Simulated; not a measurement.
# F6CrCs2Li2P2S6, PBE: a self-consistent calculation at fixed positions

Program: an electronic-structure code (development build), plane waves with its own PAW datasets. The cell is a stack of two films. It was generated, and needn't be a real material.

## Input

Lengths are in Å, energies in eV and positions fractional. Keys for the starting density, mixing and convergence are left out.

```yaml
crystal:
  lattice:
    - [6.353687, 0.027377, -0.012967]
    - [3.116889, -5.425711, -0.019703]
    - [-0.0228, 0.027012, 11.258208]
  atoms:
    - { symbol: F, position: [0.457897, 0.311356, 0.135675] }
    - { symbol: F, position: [0.584654, 0.050672, 0.301649] }
    - { symbol: F, position: [0.195308, 0.053543, 0.307548] }
    - { symbol: F, position: [0.071474, 0.309404, 0.138817] }
    - { symbol: F, position: [0.19467, 0.443141, 0.307826] }
    - { symbol: F, position: [0.45221, 0.92851, 0.135392] }
    - { symbol: Cr, position: [0.324225, 0.182561, 0.221625] }
    - { symbol: Cs, position: [0.657253, 0.521362, 0.330824] }
    - { symbol: Cs, position: [0.99505, 0.851227, 0.111091] }
    - { symbol: Li, position: [0.370665, 0.926625, 0.588363] }
    - { symbol: Li, position: [0.004083, 0.111419, 0.831355] }
    - { symbol: P, position: [0.380612, 0.491478, 0.787027] }
    - { symbol: P, position: [0.993811, 0.533615, 0.63273] }
    - { symbol: S, position: [0.011222, 0.60746, 0.823813] }
    - { symbol: S, position: [0.35167, 0.434622, 0.597374] }
    - { symbol: S, position: [0.430974, 0.768609, 0.812171] }
    - { symbol: S, position: [0.940464, 0.265083, 0.614702] }
    - { symbol: S, position: [0.577319, 0.199073, 0.86811] }
    - { symbol: S, position: [0.791089, 0.838076, 0.55042] }
kpoints:
  mp_grid: { grid: [3, 4, 2], shift: [0.0, 0.0, 0.5] }
magnetization:
  spin_polarized: false
scf:
  occupations: { method: fermi_dirac }
  lower_state_search: "off"
hamiltonian:
  pseudopotentials: { kind: paw }
  xc: pbe
basis:
  ecutwfc: 420
```

## Result

- Free energy: -26912.4099 eV per cell, -1416.4426 eV per atom (its zero depends on the PAW datasets)
- Energy extrapolated to zero smearing: -26912.2095 eV per cell
- Valence electrons: 126
- k-points at the start of the run: 12
- Spin: not polarised

Electrons near each atom are the smooth valence density's integral over a sphere (radii in Å: F 0.96, Cr 1.40, Cs 1.40, Li 1.40, P 1.39, S 1.32). The spheres may overlap, only waves up to 11 Å⁻¹ are summed, and the values aren't ionic charges.

| Atom | Electrons |
|---|---|
| F 1 | 6.77 |
| F 2 | 6.80 |
| F 3 | 6.78 |
| F 4 | 6.81 |
| F 5 | 6.78 |
| F 6 | 6.80 |
| Cr 7 | 17.80 |
| Cs 8 | 6.70 |
| Cs 9 | 6.69 |
| Li 10 | 2.53 |
| Li 11 | 2.55 |
| P 12 | 5.87 |
| P 13 | 5.88 |
| S 14 | 5.48 |
| S 15 | 5.52 |
| S 16 | 5.57 |
| S 17 | 5.65 |
| S 18 | 5.62 |
| S 19 | 5.55 |

Long-wave Fourier components of the smooth valence density, as its integral over the cell times exp(-iG·r), in electrons:

| h k l | d, Å | Re | Im |
|---|---|---|---|
| 0 0 1 | 11.258 | 2.32 | -25.7 |
| 0 0 2 | 5.629 | -35.9 | -14.1 |
| 1 0 0 | 5.523 | -9.88 | -22.4 |
| 1 1 0 | 5.450 | -25.1 | 7.05 |
| 0 1 0 | 5.439 | 2.88 | -20.3 |
| 1 0 -1 | 4.961 | 11.9 | -16.5 |
| 1 0 1 | 4.956 | -19.9 | 4.22 |
| 1 1 -1 | 4.917 | 3.88 | -17.6 |
| 0 1 -1 | 4.907 | 26.4 | 11.4 |
| 1 1 1 | 4.894 | -1.19 | 26.1 |
| 0 1 1 | 4.888 | -13.6 | -18.1 |
| 1 0 -2 | 3.945 | 15.8 | 22.5 |
| 1 0 2 | 3.940 | 2.21 | 13.8 |
| 1 1 -2 | 3.927 | 12.7 | -8.16 |

This state isn't known to be the ground state.
